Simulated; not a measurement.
# Se2K3NaO8, LDA: a self-consistent calculation at fixed positions

Program: an electronic-structure code (development build), plane waves with its own PAW datasets. The cell is strained, with displaced atoms. It was generated, and needn't be a real material.

## Input

Lengths are in Å, energies in eV and positions fractional. Keys for the starting density, mixing and convergence are left out.

```yaml
crystal:
  lattice:
    - [6.000544, 0.043858, 0.046974]
    - [-2.96229, 5.116256, 0.015525]
    - [0.060066, 0.057602, 7.550492]
  atoms:
    - { symbol: Se, position: [0.331578, 0.661524, 0.272125] }
    - { symbol: Se, position: [0.665749, 0.337332, 0.727859] }
    - { symbol: K, position: [0.333851, 0.671621, 0.82371] }
    - { symbol: K, position: [0.666429, 0.335265, 0.174852] }
    - { symbol: K, position: [0.999708, 0.996077, 0.498297] }
    - { symbol: Na, position: [0.000983, 0.000618, 0.997171] }
    - { symbol: O, position: [0.333975, 0.668796, 0.487234] }
    - { symbol: O, position: [0.668656, 0.335884, 0.519153] }
    - { symbol: O, position: [0.182681, 0.368627, 0.197832] }
    - { symbol: O, position: [0.63017, 0.814193, 0.196902] }
    - { symbol: O, position: [0.188611, 0.814942, 0.197715] }
    - { symbol: O, position: [0.369589, 0.186733, 0.801301] }
    - { symbol: O, position: [0.822378, 0.639292, 0.804453] }
    - { symbol: O, position: [0.818307, 0.182642, 0.805699] }
kpoints:
  mp_grid: { grid: [4, 4, 3], shift: [0.0, 0.0, 0.0] }
magnetization:
  spin_polarized: false
scf:
  occupations: { method: fermi_dirac }
  lower_state_search: "off"
hamiltonian:
  pseudopotentials: { kind: paw }
  xc: lda
basis:
  ecutwfc: 420
```

## Result

- Free energy: -21163.2057 eV per cell, -1511.6576 eV per atom (its zero depends on the PAW datasets)
- Energy extrapolated to zero smearing: -21163.2057 eV per cell
- Valence electrons: 116
- k-points at the start of the run: 26
- Spin: not polarised

Electrons near each atom are the smooth valence density's integral over a sphere (radii in Å: Se 1.40, K 1.40, Na 1.40, O 0.95). The spheres may overlap, only waves up to 11 Å⁻¹ are summed, and the values aren't ionic charges.

| Atom | Electrons |
|---|---|
| Se 1 | 18.63 |
| Se 2 | 18.47 |
| K 3 | 7.81 |
| K 4 | 7.81 |
| K 5 | 7.79 |
| Na 6 | 8.32 |
| O 7 | 5.76 |
| O 8 | 5.83 |
| O 9 | 5.80 |
| O 10 | 5.76 |
| O 11 | 5.78 |
| O 12 | 5.78 |
| O 13 | 5.73 |
| O 14 | 5.70 |

Long-wave Fourier components of the smooth valence density, as its integral over the cell times exp(-iG·r), in electrons:

| h k l | d, Å | Re | Im |
|---|---|---|---|
| 0 0 1 | 7.549 | 3.37 | 0.29 |
| 1 0 0 | 5.214 | -9.51 | -0.26 |
| 1 -1 0 | 5.149 | -9.20 | -0.12 |
| 0 1 0 | 5.137 | -10.1 | 0.56 |
| 1 0 1 | 4.333 | -17.8 | 0.23 |
| 0 1 1 | 4.277 | 28.5 | 0.26 |
| 1 -1 1 | 4.265 | 29.1 | 0.39 |
| 1 0 -1 | 4.248 | 28.9 | 0.06 |
| 1 -1 -1 | 4.242 | -18.3 | 0.00 |
| 0 1 -1 | 4.218 | -17.0 | -0.64 |
| 0 0 2 | 3.775 | -30.6 | 0.11 |
| 1 0 2 | 3.089 | 27.3 | 1.38 |
| 0 1 2 | 3.064 | 12.4 | 0.82 |
| 1 -1 2 | 3.053 | 11.4 | 0.30 |

This state isn't known to be the ground state.
